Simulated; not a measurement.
# Sn2Cd2S8Li4, RPBE: a self-consistent calculation at fixed positions

Program: an electronic-structure code (development build), plane waves with its own PAW datasets. The cell is a slab in vacuum. It was generated, and needn't be a real material.

## Input

Lengths are in Å, energies in eV and positions fractional. Keys for the starting density, mixing and convergence are left out.

```yaml
crystal:
  lattice:
    - [7.881995, 0.0, 0.0]
    - [0.145329, 7.146373, 0.0]
    - [0.0, 0.0, 15.740028]
  atoms:
    - { symbol: Sn, position: [0.499943, 0.163013, 0.126208] }
    - { symbol: Sn, position: [0.978428, 0.811417, 0.34662] }
    - { symbol: Cd, position: [0.466083, 0.838184, 0.333159] }
    - { symbol: Cd, position: [0.975621, 0.156135, 0.116366] }
    - { symbol: S, position: [0.485896, 0.168958, 0.268924] }
    - { symbol: S, position: [0.982162, 0.800829, 0.078697] }
    - { symbol: S, position: [0.515623, 0.818399, 0.091937] }
    - { symbol: S, position: [0.971213, 0.153872, 0.298964] }
    - { symbol: S, position: [0.253158, 0.309163, 0.07884] }
    - { symbol: S, position: [0.210744, 0.65065, 0.282005] }
    - { symbol: S, position: [0.71026, 0.349972, 0.070126] }
    - { symbol: S, position: [0.735458, 0.645388, 0.284738] }
    - { symbol: Li, position: [0.234103, 0.287395, 0.330522] }
    - { symbol: Li, position: [0.247787, 0.651484, 0.130652] }
    - { symbol: Li, position: [0.751762, 0.330777, 0.324772] }
    - { symbol: Li, position: [0.737651, 0.637195, 0.133836] }
kpoints:
  mp_grid: { grid: [3, 3, 1], shift: [0.5, 0.0, 0.0] }
magnetization:
  spin_polarized: false
scf:
  occupations: { method: gaussian, width: 0.037 }
  lower_state_search: "off"
hamiltonian:
  pseudopotentials: { kind: paw }
  xc: rpbe
basis:
  ecutwfc: 420
```

## Result

- Free energy: -36665.3737 eV per cell, -2291.5859 eV per atom (its zero depends on the PAW datasets)
- Energy extrapolated to zero smearing: -36665.3680 eV per cell
- Valence electrons: 128
- k-points at the start of the run: 5
- Spin: not polarised

Electrons near each atom are the smooth valence density's integral over a sphere (radii in Å: Sn 1.40, Cd 1.40, S 1.32, Li 1.40). The spheres may overlap, only waves up to 11 Å⁻¹ are summed, and the values aren't ionic charges.

| Atom | Electrons |
|---|---|
| Sn 1 | 12.54 |
| Sn 2 | 12.23 |
| Cd 3 | 18.60 |
| Cd 4 | 18.63 |
| S 5 | 5.50 |
| S 6 | 5.11 |
| S 7 | 5.21 |
| S 8 | 5.32 |
| S 9 | 5.37 |
| S 10 | 5.35 |
| S 11 | 5.36 |
| S 12 | 5.33 |
| Li 13 | 2.70 |
| Li 14 | 2.73 |
| Li 15 | 2.94 |
| Li 16 | 3.11 |

Long-wave Fourier components of the smooth valence density, as its integral over the cell times exp(-iG·r), in electrons:

| h k l | d, Å | Re | Im |
|---|---|---|---|
| 0 0 1 | 15.740 | 23.7 | -94.4 |
| 1 0 0 | 7.880 | -0.27 | 2.28 |
| 0 0 2 | 7.870 | -23.4 | -13.4 |
| 0 1 0 | 7.146 | 24.0 | 0.81 |
| 1 0 1 | 7.047 | 5.06 | 6.00 |
| 1 0 -1 | 7.047 | 3.46 | 1.19 |
| 0 1 1 | 6.507 | 6.58 | -45.4 |
| 0 1 -1 | 6.507 | -2.09 | -8.86 |
| 1 0 2 | 5.569 | 10.8 | -4.18 |
| 1 0 -2 | 5.569 | 2.36 | 7.83 |
| 1 1 0 | 5.348 | 1.74 | -7.90 |
| 0 1 2 | 5.291 | -41.9 | -12.2 |
| 0 1 -2 | 5.291 | 33.5 | -8.72 |
| 0 0 3 | 5.247 | 23.1 | -30.2 |

This state isn't known to be the ground state.
